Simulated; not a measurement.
# F3RbCe, PBE: a self-consistent calculation at fixed positions

Program: an electronic-structure code (development build), plane waves with its own PAW datasets. The cell is a known structure type with other elements put in, then strained and with its atoms displaced. It was generated, and needn't be a real material.

## Input

Lengths are in Å, energies in eV and positions fractional. Keys for the starting density, mixing and convergence are left out.

```yaml
crystal:
  lattice:
    - [4.542895, 0.001175, -0.056004]
    - [0.001175, 4.683573, -0.036483]
    - [-0.056004, -0.036483, 4.630505]
  atoms:
    - { symbol: F, position: [0.018536, 0.516972, 0.468747] }
    - { symbol: F, position: [0.493724, 0.997755, 0.48542] }
    - { symbol: F, position: [0.480303, 0.507823, 0.01316] }
    - { symbol: Rb, position: [0.973432, 0.980993, 0.015436] }
    - { symbol: Ce, position: [0.50209, 0.489465, 0.525233] }
kpoints:
  mp_grid: { grid: [4, 4, 4], shift: [0.0, 0.0, 0.0] }
magnetization:
  spin_polarized: false
scf:
  occupations: { method: fermi_dirac }
  lower_state_search: "off"
hamiltonian:
  pseudopotentials: { kind: paw }
  xc: pbe
basis:
  ecutwfc: 420
```

## Result

- Free energy: -12274.2057 eV per cell, -2454.8411 eV per atom (its zero depends on the PAW datasets)
- Energy extrapolated to zero smearing: -12274.0011 eV per cell
- Valence electrons: 42
- k-points at the start of the run: 36
- Spin: not polarised

Electrons near each atom are the smooth valence density's integral over a sphere (radii in Å: F 0.96, Rb 1.40, Ce 1.40). The spheres may overlap, only waves up to 11 Å⁻¹ are summed, and the values aren't ionic charges.

| Atom | Electrons |
|---|---|
| F 1 | 6.74 |
| F 2 | 6.72 |
| F 3 | 6.73 |
| Rb 4 | 7.47 |
| Ce 5 | 9.51 |

Long-wave Fourier components of the smooth valence density, as its integral over the cell times exp(-iG·r), in electrons:

| h k l | d, Å | Re | Im |
|---|---|---|---|
| 0 1 0 | 4.683 | -7.93 | 1.30 |
| 0 0 1 | 4.629 | -7.71 | -1.72 |
| 1 0 0 | 4.542 | -7.91 | -0.66 |
| 0 1 -1 | 3.318 | 3.85 | 0.77 |
| 1 0 -1 | 3.282 | 4.47 | 2.27 |
| 0 1 1 | 3.267 | 4.25 | 0.26 |
| 1 1 0 | 3.261 | 4.15 | 2.95 |
| 1 -1 0 | 3.260 | 4.09 | 0.68 |
| 1 0 1 | 3.203 | 3.91 | -0.53 |
| 1 1 -1 | 2.702 | 14.5 | -0.99 |
| 1 -1 -1 | 2.674 | 14.8 | 0.11 |
| 1 -1 1 | 2.657 | 15.0 | 2.76 |
| 1 1 1 | 2.631 | 14.9 | 1.62 |
| 0 2 0 | 2.342 | 19.4 | -0.27 |

This state isn't known to be the ground state.
